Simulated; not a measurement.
# Al2Te4Cd, PBE: a self-consistent calculation at fixed positions

Program: an electronic-structure code (development build), plane waves with its own PAW datasets. The cell is disordered. It was generated, and needn't be a real material.

## Input

Lengths are in Å, energies in eV and positions fractional. Keys for the starting density, mixing and convergence are left out.

```yaml
crystal:
  lattice:
    - [7.239515, 0.227043, -0.013121]
    - [-0.756831, 5.280303, -1.1836]
    - [2.357853, 0.583224, 6.100081]
  atoms:
    - { symbol: Al, position: [0.14024, 0.129817, 0.99343] }
    - { symbol: Te, position: [0.439744, 0.590661, 0.852845] }
    - { symbol: Te, position: [0.573232, 0.151603, 0.051574] }
    - { symbol: Te, position: [0.060191, 0.712807, 0.309084] }
    - { symbol: Te, position: [0.906612, 0.653434, 0.834505] }
    - { symbol: Cd, position: [0.582739, 0.715855, 0.346674] }
    - { symbol: Al, position: [0.20144, 0.250702, 0.503913] }
kpoints:
  mp_grid: { grid: [3, 4, 3], shift: [0.0, 0.5, 0.0] }
magnetization:
  spin_polarized: false
scf:
  occupations: { method: cold, width: 0.0219 }
  lower_state_search: "off"
hamiltonian:
  pseudopotentials: { kind: paw }
  xc: pbe
basis:
  ecutwfc: 420
```

## Result

- Free energy: -37247.0759 eV per cell, -5321.0108 eV per atom (its zero depends on the PAW datasets)
- Energy extrapolated to zero smearing: -37247.0758 eV per cell
- Valence electrons: 90
- k-points at the start of the run: 18
- Spin: not polarised

Electrons near each atom are the smooth valence density's integral over a sphere (radii in Å: Al 1.40, Te 1.40, Cd 1.40). The spheres may overlap, only waves up to 11 Å⁻¹ are summed, and the values aren't ionic charges.

| Atom | Electrons |
|---|---|
| Al 1 | 1.59 |
| Te 2 | 13.91 |
| Te 3 | 13.93 |
| Te 4 | 13.93 |
| Te 5 | 13.91 |
| Cd 6 | 18.51 |
| Al 7 | 1.59 |

Long-wave Fourier components of the smooth valence density, as the integral over the cell of the density times exp(-iG·r), in electrons:

| h k l | d, Å | Re | Im |
|---|---|---|---|
| 1 0 0 | 6.748 | -14.7 | 9.10 |
| 0 0 1 | 6.069 | 13.1 | -8.91 |
| 1 0 1 | 5.584 | -6.38 | 8.04 |
| 0 1 0 | 5.381 | -16.6 | 34.0 |
| 0 1 -1 | 4.330 | -6.28 | -2.60 |
| 1 -1 0 | 4.319 | 2.51 | -5.48 |
| 1 -1 1 | 4.250 | -8.11 | -2.94 |
| 1 1 0 | 4.104 | -5.54 | 8.67 |
| 1 0 -1 | 3.888 | -8.98 | -1.55 |
| 0 1 1 | 3.779 | 7.60 | -22.5 |
| 1 1 1 | 3.584 | 2.16 | 17.1 |
| 2 0 1 | 3.516 | -27.8 | 5.25 |
| 2 0 0 | 3.374 | 31.7 | -12.2 |
| 1 1 -1 | 3.240 | 2.38 | 11.3 |

This state isn't known to be the ground state.
